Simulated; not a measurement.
# HfSn2, LDA with spin-orbit coupling: a self-consistent calculation at fixed positions

Program: an electronic-structure code (development build), plane waves with its own PAW datasets. The cell is a known structure type with other elements put in, at an estimated volume. It was generated, and needn't be a real material.

## Input

Lengths are in Å, energies in eV and positions fractional. Keys for the starting density, mixing and convergence are left out.

```yaml
crystal:
  lattice:
    - [4.097695, 0.0, 0.0]
    - [-2.048847, 3.548708, 0.0]
    - [0.0, 0.0, 4.541394]
  atoms:
    - { symbol: Hf, position: [0.0, 0.0, 0.0] }
    - { symbol: Sn, position: [0.3333, 0.6667, 0.5] }
    - { symbol: Sn, position: [0.6666, 0.3333, 0.5] }
kpoints:
  mp_grid: { grid: [5, 5, 4], shift: [0.0, 0.0, 0.5] }
magnetization:
  noncollinear: true
  spin_orbit: true
scf:
  occupations: { method: fermi_dirac, width: 0.1248 }
hamiltonian:
  pseudopotentials: { kind: paw_fr }
  xc: lda
basis:
  ecutwfc: 420
```

## Result

- Free energy: -27253.4395 eV per cell, -9084.4798 eV per atom (its zero depends on the PAW datasets)
- Energy extrapolated to zero smearing: -27253.3828 eV per cell
- Valence electrons: 54
- k-points at the start of the run: 18
- Spin: spinor wavefunctions, with every site's spin moment under 0.01 μB

Electrons near each atom are the smooth valence density's integral over a sphere (radii in Å: Hf 1.40, Sn 1.40). The spheres may overlap, only waves up to 11 Å⁻¹ are summed, and the values aren't ionic charges.

| Atom | Electrons |
|---|---|
| Hf 1 | 23.82 |
| Sn 2 | 13.00 |
| Sn 3 | 13.00 |

Long-wave Fourier components of the smooth valence density, as its integral over the cell times exp(-iG·r), in electrons:

| h k l | d, Å | Re | Im |
|---|---|---|---|
| 0 0 1 | 4.541 | -0.15 | 0.00 |
| 0 1 0 | 3.549 | 9.81 | 0.00 |
| 1 0 0 | 3.549 | 9.81 | 0.00 |
| 1 -1 0 | 3.549 | 9.81 | 0.00 |
| 0 1 1 | 2.796 | 24.1 | 0.00 |
| 0 1 -1 | 2.796 | 24.1 | 0.00 |
| 1 0 1 | 2.796 | 24.1 | 0.00 |
| 1 0 -1 | 2.796 | 24.1 | 0.00 |
| 1 -1 1 | 2.796 | 24.1 | 0.00 |
| 1 -1 -1 | 2.796 | 24.1 | 0.00 |
| 0 0 2 | 2.271 | 26.1 | 0.00 |
| 1 1 0 | 2.049 | 23.2 | 0.00 |
| 1 -2 0 | 2.049 | 23.2 | 0.00 |
| 2 -1 0 | 2.049 | 23.2 | 0.01 |

This state isn't known to be the ground state.
